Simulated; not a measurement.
# Ag4Na2, a composed functional: a self-consistent calculation at fixed positions

Program: an electronic-structure code (development build), plane waves with its own PAW datasets. The cell is a slab in vacuum. It was generated, and needn't be a real material.

## Input

Lengths are in Å, energies in eV and positions fractional. Keys for the starting density, mixing and convergence are left out.

```yaml
crystal:
  lattice:
    - [5.673888, 0.0, 0.0]
    - [2.858294, -4.71682, 0.0]
    - [0.0, 0.0, 19.94751296]
  atoms:
    - { symbol: Ag, position: [0.873959, 0.928809, 0.57388172] }
    - { symbol: Ag, position: [0.813537, 0.455113, 0.57369636] }
    - { symbol: Ag, position: [0.794738, 0.70877, 0.44526911] }
    - { symbol: Ag, position: [0.332555, 0.926876, 0.56814357] }
    - { symbol: Na, position: [0.087336, 0.090024, 0.42611829] }
    - { symbol: Na, position: [0.470511, 0.376473, 0.48463005] }
kpoints:
  mp_grid: { grid: [4, 4, 1], shift: [0.0, 0.0, 0.0] }
magnetization:
  spin_polarized: false
scf:
  occupations: { method: fermi_dirac }
  lower_state_search: "off"
hamiltonian:
  pseudopotentials: { kind: paw }
  xc: { exchange: r2scan, correlation: pbe }
efield:
  axis: 3
  dipole_correction: true
  amplitude: -0.157
basis:
  ecutwfc: 500
```

## Result

- Free energy: -33388.5366 eV per cell, -5564.7561 eV per atom (its zero depends on the PAW datasets)
- Energy extrapolated to zero smearing: -33388.4824 eV per cell
- Valence electrons: 94
- k-points at the start of the run: 10
- Spin: not polarised

Electrons near each atom are the smooth valence density's integral over a sphere (radii in Å: Ag 1.40, Na 1.40). The spheres may overlap, only waves up to 11 Å⁻¹ are summed, and the values aren't ionic charges.

| Atom | Electrons |
|---|---|
| Ag 1 | 18.04 |
| Ag 2 | 18.07 |
| Ag 3 | 17.98 |
| Ag 4 | 18.06 |
| Na 5 | 8.21 |
| Na 6 | 8.26 |

Long-wave Fourier components of the smooth valence density, as its integral over the cell times exp(-iG·r), in electrons:

| h k l | d, Å | Re | Im |
|---|---|---|---|
| 0 0 1 | 19.948 | -85.2 | 13.5 |
| 0 0 2 | 9.974 | 61.6 | -22.9 |
| 0 0 3 | 6.649 | -29.5 | 25.5 |
| 0 0 4 | 4.987 | -3.02 | -20.9 |
| 1 1 0 | 4.872 | -5.95 | -17.0 |
| 1 0 0 | 4.853 | 13.0 | 22.4 |
| 1 1 1 | 4.733 | 10.2 | 19.4 |
| 1 1 -1 | 4.733 | 0.93 | 10.1 |
| 0 1 0 | 4.717 | 10.2 | 15.5 |
| 1 0 1 | 4.715 | -13.5 | -19.4 |
| 1 0 -1 | 4.715 | -8.32 | -21.0 |
| 0 1 1 | 4.590 | -9.62 | -9.47 |
| 0 1 -1 | 4.590 | -7.41 | -18.6 |
| 1 1 2 | 4.378 | -12.7 | -16.8 |

This state isn't known to be the ground state.
